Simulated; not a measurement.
# Os2B4W4, a composed functional: a self-consistent calculation at fixed positions

Program: an electronic-structure code (development build), plane waves with its own PAW datasets. The cell is a known structure type with other elements put in, at an estimated volume. It was generated, and needn't be a real material.

## Input

Lengths are in Å, energies in eV and positions fractional. Keys for the starting density, mixing and convergence are left out.

```yaml
crystal:
  lattice:
    - [5.857066, 0.0, 0.0]
    - [0.0, 5.857066, 0.0]
    - [0.0, 0.0, 3.198813]
  atoms:
    - { symbol: Os, position: [0.0, 0.0, 0.0] }
    - { symbol: Os, position: [0.5, 0.5, 0.0] }
    - { symbol: B, position: [0.39, 0.89, 0.0] }
    - { symbol: B, position: [0.11, 0.39, 0.0] }
    - { symbol: B, position: [0.61, 0.11, 0.0] }
    - { symbol: B, position: [0.89, 0.61, 0.0] }
    - { symbol: W, position: [0.18, 0.68, 0.5] }
    - { symbol: W, position: [0.32, 0.18, 0.5] }
    - { symbol: W, position: [0.82, 0.32, 0.5] }
    - { symbol: W, position: [0.68, 0.82, 0.5] }
kpoints:
  mp_grid: { grid: [3, 3, 6], shift: [0.0, 0.0, 0.0] }
magnetization:
  spin_polarized: false
scf:
  occupations: { method: fermi_dirac }
  lower_state_search: "off"
hamiltonian:
  pseudopotentials: { kind: paw }
  xc: { exchange: rpw86, correlation: pbe }
basis:
  ecutwfc: 420
```

## Result

- Free energy: -65387.2767 eV per cell, -6538.7277 eV per atom (its zero depends on the PAW datasets)
- Energy extrapolated to zero smearing: -65387.1737 eV per cell
- Valence electrons: 100
- k-points at the start of the run: 12
- Spin: not polarised

Electrons near each atom are the smooth valence density's integral over a sphere (radii in Å: Os 1.40, B 1.15, W 1.40). The spheres may overlap, only waves up to 11 Å⁻¹ are summed, and the values aren't ionic charges.

| Atom | Electrons |
|---|---|
| Os 1 | 15.39 |
| Os 2 | 15.39 |
| B 3 | 3.31 |
| B 4 | 3.31 |
| B 5 | 3.31 |
| B 6 | 3.31 |
| W 7 | 12.84 |
| W 8 | 12.84 |
| W 9 | 12.84 |
| W 10 | 12.84 |

Long-wave Fourier components of the smooth valence density, as its integral over the cell times exp(-iG·r), in electrons:

| h k l | d, Å | Re | Im |
|---|---|---|---|
| 1 1 0 | 4.142 | 11.6 | 0.00 |
| 1 -1 0 | 4.142 | 11.6 | 0.00 |
| 0 0 1 | 3.199 | -5.98 | 0.00 |
| 0 2 0 | 2.929 | 0.58 | 0.00 |
| 2 0 0 | 2.929 | 0.58 | 0.00 |
| 1 2 0 | 2.619 | -14.4 | 0.00 |
| 1 -2 0 | 2.619 | 14.4 | 0.00 |
| 2 1 0 | 2.619 | 14.4 | 0.00 |
| 2 -1 0 | 2.619 | -14.4 | 0.00 |
| 1 1 1 | 2.532 | 16.6 | 0.00 |
| 1 1 -1 | 2.532 | 16.6 | 0.00 |
| 1 -1 1 | 2.532 | 16.6 | 0.00 |
| 1 -1 -1 | 2.532 | 16.6 | 0.00 |
| 0 2 1 | 2.160 | 23.6 | 0.00 |

This state isn't known to be the ground state.
